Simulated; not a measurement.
# Tb2As2O8, r2SCAN: a self-consistent calculation at fixed positions

Program: an electronic-structure code (development build), plane waves with its own PAW datasets. The cell is a known structure type with other elements put in, at an estimated volume. It was generated, and needn't be a real material.

## Input

Lengths are in Å, energies in eV and positions fractional. Keys for the starting density, mixing and convergence are left out.

```yaml
crystal:
  lattice:
    - [-3.56866823, 3.56866823, 3.19594287]
    - [3.56866823, -3.56866823, 3.19594287]
    - [3.56866823, 3.56866823, -3.19594287]
  atoms:
    - { symbol: Tb, position: [0.875, 0.125, 0.75] }
    - { symbol: Tb, position: [0.125, 0.875, 0.25] }
    - { symbol: As, position: [0.625, 0.375, 0.25] }
    - { symbol: As, position: [0.375, 0.625, 0.75] }
    - { symbol: O, position: [0.6319, 0.199, 0.4329] }
    - { symbol: O, position: [0.199, 0.2661, 0.5671] }
    - { symbol: O, position: [0.2661, 0.199, 0.0671] }
    - { symbol: O, position: [0.199, 0.6319, 0.9329] }
    - { symbol: O, position: [0.3681, 0.801, 0.5671] }
    - { symbol: O, position: [0.801, 0.3681, 0.0671] }
    - { symbol: O, position: [0.7339, 0.801, 0.9329] }
    - { symbol: O, position: [0.801, 0.7339, 0.4329] }
kpoints:
  mp_grid: { grid: [4, 4, 4], shift: [0.0, 0.0, 0.0] }
magnetization:
  spin_polarized: false
scf:
  occupations: { method: fermi_dirac, width: 0.1316 }
  lower_state_search: standard
hamiltonian:
  pseudopotentials: { kind: paw }
  xc: r2scan
basis:
  ecutwfc: 500
```

## Result

- Free energy: -34189.5649 eV per cell, -2849.1304 eV per atom (its zero depends on the PAW datasets)
- Energy extrapolated to zero smearing: -34189.5615 eV per cell
- Valence electrons: 116
- k-points at the start of the run: 36 (the crystal's symmetry wasn't imposed)
- Spin: not polarised

Electrons near each atom are the smooth valence density's integral over a sphere (radii in Å: Tb 1.40, As 1.40, O 0.95). The spheres may overlap, only waves up to 11 Å⁻¹ are summed, and the values aren't ionic charges.

| Atom | Electrons |
|---|---|
| Tb 1 | 16.72 |
| Tb 2 | 16.72 |
| As 3 | 16.33 |
| As 4 | 16.33 |
| O 5 | 5.80 |
| O 6 | 5.80 |
| O 7 | 5.80 |
| O 8 | 5.80 |
| O 9 | 5.80 |
| O 10 | 5.80 |
| O 11 | 5.80 |
| O 12 | 5.80 |

Long-wave Fourier components of the smooth valence density, as its integral over the cell times exp(-iG·r), in electrons:

| h k l | d, Å | Re | Im |
|---|---|---|---|
| 0 1 0 | 4.762 | 2.32 | 0.01 |
| 0 1 -1 | 4.762 | -2.32 | 0.01 |
| 1 0 0 | 4.762 | 2.32 | 0.01 |
| 1 0 -1 | 4.762 | 2.32 | -0.01 |
| 1 -1 -1 | 3.569 | 53.8 | -0.03 |
| 1 -1 1 | 3.569 | -53.8 | -0.03 |
| 0 1 1 | 2.856 | -8.13 | 0.03 |
| 1 0 1 | 2.856 | 8.13 | -0.03 |
| 1 0 -2 | 2.856 | 8.13 | 0.03 |
| 1 -2 0 | 2.856 | 8.13 | 0.01 |
| 1 -2 1 | 2.856 | 8.13 | -0.01 |
| 2 -1 0 | 2.856 | 8.13 | -0.01 |
| 2 -1 -1 | 2.856 | -8.13 | -0.01 |
| 0 1 -2 | 2.856 | 8.13 | 0.03 |

This state isn't known to be the ground state.
